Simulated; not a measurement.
# Ni2Ge2Ce2, LDA with spin-orbit coupling: a self-consistent calculation at fixed positions

Program: an electronic-structure code (development build), plane waves with its own PAW datasets. The cell is a known structure type with other elements put in, then strained and with its atoms displaced. It was generated, and needn't be a real material.

## Input

Lengths are in Å, energies in eV and positions fractional. Keys for the starting density, mixing and convergence are left out.

```yaml
crystal:
  lattice:
    - [4.171802, -0.097383, 0.044925]
    - [-0.097383, 4.204848, 0.001381]
    - [0.073958, 0.002273, 6.634439]
  atoms:
    - { symbol: Ni, position: [0.001125, 0.013373, 0.997191] }
    - { symbol: Ni, position: [0.506658, 0.481551, 0.018914] }
    - { symbol: Ge, position: [0.010705, 0.525567, 0.821867] }
    - { symbol: Ge, position: [0.504979, 0.003687, 0.1616] }
    - { symbol: Ce, position: [0.032701, 0.538058, 0.330961] }
    - { symbol: Ce, position: [0.503381, 0.960657, 0.676714] }
kpoints:
  mp_grid: { grid: [4, 4, 3], shift: [0.5, 0.5, 0.5] }
magnetization:
  noncollinear: true
  spin_orbit: true
scf:
  occupations: { method: fermi_dirac, width: 0.0404 }
hamiltonian:
  pseudopotentials: { kind: paw_fr }
  xc: lda
basis:
  ecutwfc: 420
```

## Result

- Free energy: -32788.7349 eV per cell, -5464.7891 eV per atom (its zero depends on the PAW datasets)
- Energy extrapolated to zero smearing: -32788.6888 eV per cell
- Valence electrons: 88
- k-points at the start of the run: 24
- Spin: spinor wavefunctions, with every site's spin moment under 0.01 μB

Electrons near each atom are the smooth valence density's integral over a sphere (radii in Å: Ni 1.38, Ge 1.40, Ce 1.40). The spheres may overlap, only waves up to 11 Å⁻¹ are summed, and the values aren't ionic charges.

| Atom | Electrons |
|---|---|
| Ni 1 | 17.96 |
| Ni 2 | 17.98 |
| Ge 3 | 13.28 |
| Ge 4 | 13.41 |
| Ce 5 | 9.36 |
| Ce 6 | 9.38 |

Long-wave Fourier components of the smooth valence density, as its integral over the cell times exp(-iG·r), in electrons:

| h k l | d, Å | Re | Im |
|---|---|---|---|
| 0 0 1 | 6.633 | 37.1 | -0.84 |
| 0 1 0 | 4.201 | 0.17 | 1.93 |
| 1 0 0 | 4.168 | -0.15 | -1.20 |
| 1 0 1 | 3.564 | -1.23 | 11.2 |
| 0 1 1 | 3.552 | -0.57 | -10.0 |
| 0 1 -1 | 3.547 | 3.43 | 2.75 |
| 1 0 -1 | 3.495 | -0.90 | -9.45 |
| 0 0 2 | 3.317 | 10.9 | -3.73 |
| 1 -1 0 | 3.030 | -1.34 | -0.88 |
| 1 1 0 | 2.892 | 0.04 | 3.33 |
| 1 -1 1 | 2.772 | 20.2 | -3.46 |
| 1 -1 -1 | 2.741 | 20.9 | -0.06 |
| 1 1 1 | 2.667 | 20.9 | -1.30 |
| 1 1 -1 | 2.636 | 19.2 | 2.37 |

A later search on this cell and these settings reached a lower state, so the state above isn't the ground state. An open f shell has many self-consistent states, and a run often ends in a higher one.
